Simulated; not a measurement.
# Ge2Br10, revPBE: a self-consistent calculation at fixed positions

Program: an electronic-structure code (development build), plane waves with its own PAW datasets. The cell is a known structure type with other elements put in, at an estimated volume. It was generated, and needn't be a real material.

## Input

Lengths are in Å, energies in eV and positions fractional. Keys for the starting density, mixing and convergence are left out.

```yaml
crystal:
  lattice:
    - [7.51359, 0.0, 0.0]
    - [0.0, 8.088505, 0.0]
    - [0.0, 0.0, 6.630789]
  atoms:
    - { symbol: Ge, position: [0.75, 0.25, 0.17415] }
    - { symbol: Ge, position: [0.25, 0.75, 0.82585] }
    - { symbol: Br, position: [0.75, 0.95977, 0.17354] }
    - { symbol: Br, position: [0.75, 0.54023, 0.17354] }
    - { symbol: Br, position: [0.25, 0.04023, 0.82646] }
    - { symbol: Br, position: [0.25, 0.45977, 0.82646] }
    - { symbol: Br, position: [0.49257, 0.25, 0.3487] }
    - { symbol: Br, position: [0.00743, 0.25, 0.3487] }
    - { symbol: Br, position: [0.99257, 0.75, 0.6513] }
    - { symbol: Br, position: [0.50743, 0.75, 0.6513] }
    - { symbol: Br, position: [0.75, 0.25, 0.83623] }
    - { symbol: Br, position: [0.25, 0.75, 0.16377] }
kpoints:
  mp_grid: { grid: [3, 3, 3], shift: [0.5, 0.0, 0.0] }
magnetization:
  spin_polarized: false
scf:
  occupations: { method: cold, width: 0.0131 }
  lower_state_search: "off"
hamiltonian:
  pseudopotentials: { kind: paw }
  xc: revpbe
total_charge: -1
basis:
  ecutwfc: 420
```

## Result

- Free energy: -36475.2732 eV per cell, -3039.6061 eV per atom (its zero depends on the PAW datasets)
- Energy extrapolated to zero smearing: -36475.2727 eV per cell
- Valence electrons: 99
- k-points at the start of the run: 8
- Spin: not polarised

Electrons near each atom are the smooth valence density's integral over a sphere (radii in Å: Ge 1.40, Br 1.40). The spheres may overlap, only waves up to 11 Å⁻¹ are summed, and the values aren't ionic charges.

| Atom | Electrons |
|---|---|
| Ge 1 | 13.59 |
| Ge 2 | 13.59 |
| Br 3 | 6.14 |
| Br 4 | 6.14 |
| Br 5 | 6.14 |
| Br 6 | 6.14 |
| Br 7 | 6.16 |
| Br 8 | 6.16 |
| Br 9 | 6.16 |
| Br 10 | 6.16 |
| Br 11 | 6.16 |
| Br 12 | 6.16 |

Long-wave Fourier components of the smooth valence density, as its integral over the cell times exp(-iG·r), in electrons:

| h k l | d, Å | Re | Im |
|---|---|---|---|
| 0 0 1 | 6.631 | 14.9 | 0.00 |
| 1 1 0 | 5.505 | 28.5 | 0.00 |
| 1 -1 0 | 5.505 | -28.5 | 0.00 |
| 0 1 1 | 5.128 | -24.4 | 0.00 |
| 0 1 -1 | 5.128 | 24.4 | 0.00 |
| 1 0 1 | 4.972 | 29.4 | 0.00 |
| 1 0 -1 | 4.972 | -29.4 | 0.00 |
| 1 1 1 | 4.236 | 13.2 | 0.00 |
| 1 1 -1 | 4.236 | 13.2 | 0.00 |
| 1 -1 1 | 4.236 | -13.2 | 0.00 |
| 1 -1 -1 | 4.236 | -13.2 | 0.00 |
| 0 2 0 | 4.044 | -32.0 | 0.00 |
| 2 0 0 | 3.757 | -28.9 | 0.00 |
| 0 2 1 | 3.453 | 0.88 | 0.00 |

This state isn't known to be the ground state.
